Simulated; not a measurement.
# Ti3Ag, a composed functional: a self-consistent calculation at fixed positions

Program: an electronic-structure code (development build), plane waves with its own PAW datasets. The cell matches entry 1509562 of the Crystallography Open Database, at 1.012 times its volume per atom.

## Input

Lengths are in Å, energies in eV and positions fractional. Keys for the starting density, mixing and convergence are left out.

```yaml
crystal:
  lattice:
    - [4.20410759, 0.0, 0.0]
    - [0.0, 4.20410759, 0.0]
    - [0.0, 0.0, 3.96613923]
  atoms:
    - { symbol: Ti, position: [0.0, 0.5, 0.5] }
    - { symbol: Ti, position: [0.5, 0.0, 0.5] }
    - { symbol: Ag, position: [0.0, 0.0, 0.0] }
    - { symbol: Ti, position: [0.5, 0.5, 0.0] }
kpoints:
  mp_grid: { grid: [4, 4, 5], shift: [0.5, 0.5, 0.0] }
magnetization:
  spin_polarized: false
scf:
  occupations: { method: fermi_dirac, width: 0.0816 }
  lower_state_search: "off"
hamiltonian:
  pseudopotentials: { kind: paw }
  xc:
    exchange: { pbe: { weight: 1.0, kappa: 0.499, mu: 0.2285 } }
    correlation: pbe
basis:
  ecutwfc: 420
```

## Result

- Free energy: -15079.3390 eV per cell, -3769.8348 eV per atom (its zero depends on the PAW datasets)
- Energy extrapolated to zero smearing: -15079.2578 eV per cell
- Valence electrons: 55
- k-points at the start of the run: 9
- Spin: not polarised

Electrons near each atom are the smooth valence density's integral over a sphere (radii in Å: Ti 1.40, Ag 1.40). The spheres may overlap, only waves up to 11 Å⁻¹ are summed, and the values aren't ionic charges.

| Atom | Electrons |
|---|---|
| Ti 1 | 10.84 |
| Ti 2 | 10.84 |
| Ag 3 | 18.29 |
| Ti 4 | 10.87 |

Long-wave Fourier components of the smooth valence density, as its integral over the cell times exp(-iG·r), in electrons:

| h k l | d, Å | Re | Im |
|---|---|---|---|
| 0 1 0 | 4.204 | 6.15 | 0.00 |
| 1 0 0 | 4.204 | 6.15 | 0.00 |
| 0 0 1 | 3.966 | 6.05 | 0.00 |
| 1 1 0 | 2.973 | 5.36 | 0.00 |
| 1 -1 0 | 2.973 | 5.36 | 0.00 |
| 0 1 1 | 2.885 | 5.23 | 0.00 |
| 0 1 -1 | 2.885 | 5.23 | 0.00 |
| 1 0 1 | 2.885 | 5.23 | 0.00 |
| 1 0 -1 | 2.885 | 5.23 | 0.00 |
| 1 1 1 | 2.379 | 27.8 | 0.00 |
| 1 1 -1 | 2.379 | 27.8 | 0.00 |
| 1 -1 1 | 2.379 | 27.8 | 0.00 |
| 1 -1 -1 | 2.379 | 27.8 | 0.00 |
| 0 2 0 | 2.102 | 24.2 | 0.00 |

This state isn't known to be the ground state.
